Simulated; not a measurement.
# Th2TeN2, HSE06: a self-consistent calculation at fixed positions

Program: an electronic-structure code (development build), plane waves with its own PAW datasets. The cell matches entry 2106252 of the Crystallography Open Database, at 1.031 times its volume per atom.

## Input

Lengths are in Å, energies in eV and positions fractional. Keys for the starting density, mixing and convergence are left out.

```yaml
crystal:
  lattice:
    - [0.0, 4.135496, 0.0]
    - [4.135496, 0.0, 0.0]
    - [2.067748, 2.067748, -6.573114]
  atoms:
    - { symbol: Th, position: [0.344, 0.344, 0.312] }
    - { symbol: Th, position: [0.656, 0.656, 0.688] }
    - { symbol: Te, position: [0.0, 0.0, 0.0] }
    - { symbol: "N", position: [0.25, 0.75, 0.5] }
    - { symbol: "N", position: [0.75, 0.25, 0.5] }
kpoints:
  mp_grid: { grid: [3, 3, 2], shift: [0, 0, 0] }
magnetization:
  spin_polarized: false
scf:
  occupations: { method: fermi_dirac, width: 0.017 }
hamiltonian:
  pseudopotentials: { kind: paw }
  xc: hse06
basis:
  ecutwfc: 420
```

## Result

The hybrid ran on the mesh above. Its free energy and density were then corrected to a 5×5×3 mesh, by adding the change that a PBE run showed between the two meshes.

- Free energy: -34233.3367 eV per cell, -6846.6673 eV per atom (its zero depends on the PAW datasets)
- Valence electrons: 50
- k-points at the start of the run: 8
- Spin: not polarised

Electrons near each atom are the smooth valence density's integral over a sphere (radii in Å: Th 1.40, Te 1.40, N 1.02). The spheres may overlap, only waves up to 11 Å⁻¹ are summed, and the values aren't ionic charges.

| Atom | Electrons |
|---|---|
| Th 1 | 8.54 |
| Th 2 | 8.54 |
| Te 3 | 14.20 |
| N 4 | 4.94 |
| N 5 | 4.94 |

Long-wave Fourier components of the smooth valence density, as its integral over the cell times exp(-iG·r), in electrons:

| h k l | d, Å | Re | Im |
|---|---|---|---|
| 0 0 1 | 6.573 | -2.47 | 0.00 |
| 0 1 0 | 3.945 | 5.05 | 0.00 |
| 0 1 1 | 3.945 | 5.05 | 0.00 |
| 1 0 0 | 3.945 | 5.05 | 0.00 |
| 1 0 1 | 3.945 | 5.05 | 0.00 |
| 0 0 2 | 3.287 | 11.4 | 0.00 |
| 0 1 2 | 3.008 | 17.0 | 0.00 |
| 0 1 -1 | 3.008 | 17.0 | 0.00 |
| 1 0 2 | 3.008 | 17.0 | 0.00 |
| 1 0 -1 | 3.008 | 17.0 | 0.00 |
| 1 1 1 | 2.924 | 9.42 | 0.00 |
| 1 -1 0 | 2.924 | 9.42 | 0.00 |
| 1 1 0 | 2.672 | 12.5 | 0.00 |
| 1 1 2 | 2.672 | 12.5 | 0.00 |

This state isn't known to be the ground state.
